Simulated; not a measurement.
# Gd4Pb4Au4, r2SCAN: a self-consistent calculation at fixed positions

Program: an electronic-structure code (development build), plane waves with its own PAW datasets. The cell is disordered. It was generated, and needn't be a real material.

## Input

Lengths are in Å, energies in eV and positions fractional. Keys for the starting density, mixing and convergence are left out.

```yaml
crystal:
  lattice:
    - [6.309356, 0.998993, 0.890182]
    - [-0.446977, 8.984429, 0.552643]
    - [-1.488216, 0.939981, 5.97269]
  atoms:
    - { symbol: Gd, position: [0.927251, 0.171343, 0.279954] }
    - { symbol: Gd, position: [0.781886, 0.805228, 0.299062] }
    - { symbol: Gd, position: [0.181547, 0.488994, 0.47639] }
    - { symbol: Gd, position: [0.354991, 0.32053, 0.035569] }
    - { symbol: Pb, position: [0.764736, 0.477535, 0.901203] }
    - { symbol: Pb, position: [0.418001, 0.659369, 0.07707] }
    - { symbol: Pb, position: [0.688255, 0.452901, 0.444168] }
    - { symbol: Pb, position: [0.508845, 0.075311, 0.490863] }
    - { symbol: Au, position: [0.17704, 0.098319, 0.762002] }
    - { symbol: Au, position: [0.113371, 0.771681, 0.710707] }
    - { symbol: Au, position: [0.696094, 0.803345, 0.793367] }
    - { symbol: Au, position: [0.262452, 0.881181, 0.306235] }
kpoints:
  mp_grid: { grid: [3, 2, 3], shift: [0.0, 0.5, 0.5] }
magnetization:
  spin_polarized: false
scf:
  occupations: { method: methfessel_paxton, width: 0.2174 }
hamiltonian:
  pseudopotentials: { kind: paw }
  xc: r2scan
basis:
  ecutwfc: 500
```

## Result

- Free energy: -137692.8592 eV per cell, -11474.4049 eV per atom (its zero depends on the PAW datasets)
- Energy extrapolated to zero smearing: -137692.9205 eV per cell
- Valence electrons: 204
- k-points at the start of the run: 9
- Spin: not polarised

Electrons near each atom are the smooth valence density's integral over a sphere (radii in Å: Gd 1.40, Pb 1.40, Au 1.40). The spheres may overlap, only waves up to 11 Å⁻¹ are summed, and the values aren't ionic charges.

| Atom | Electrons |
|---|---|
| Gd 1 | 15.84 |
| Gd 2 | 15.85 |
| Gd 3 | 15.83 |
| Gd 4 | 15.86 |
| Pb 5 | 12.13 |
| Pb 6 | 12.24 |
| Pb 7 | 12.22 |
| Pb 8 | 12.13 |
| Au 9 | 17.76 |
| Au 10 | 17.83 |
| Au 11 | 17.88 |
| Au 12 | 17.85 |

Long-wave Fourier components of the smooth valence density, as its integral over the cell times exp(-iG·r), in electrons:

| h k l | d, Å | Re | Im |
|---|---|---|---|
| 0 1 0 | 8.708 | 5.40 | 20.7 |
| 1 0 0 | 6.371 | 1.64 | -13.8 |
| 0 0 1 | 6.038 | -14.7 | -5.14 |
| 0 1 1 | 5.609 | -20.7 | -1.92 |
| 1 1 0 | 5.510 | -2.92 | -12.7 |
| 1 -1 0 | 4.839 | 18.5 | -9.90 |
| 1 0 -1 | 4.636 | -18.1 | -6.15 |
| 0 1 -1 | 4.497 | -1.24 | -3.58 |
| 0 2 0 | 4.354 | -13.2 | 14.8 |
| 1 -1 -1 | 4.235 | 6.49 | -5.28 |
| 1 1 1 | 4.186 | 1.41 | -27.4 |
| 1 0 1 | 4.166 | -8.52 | 8.35 |
| 0 2 1 | 4.000 | -14.6 | -0.02 |
| 1 1 -1 | 3.963 | 3.56 | 7.11 |

This state isn't known to be the ground state.
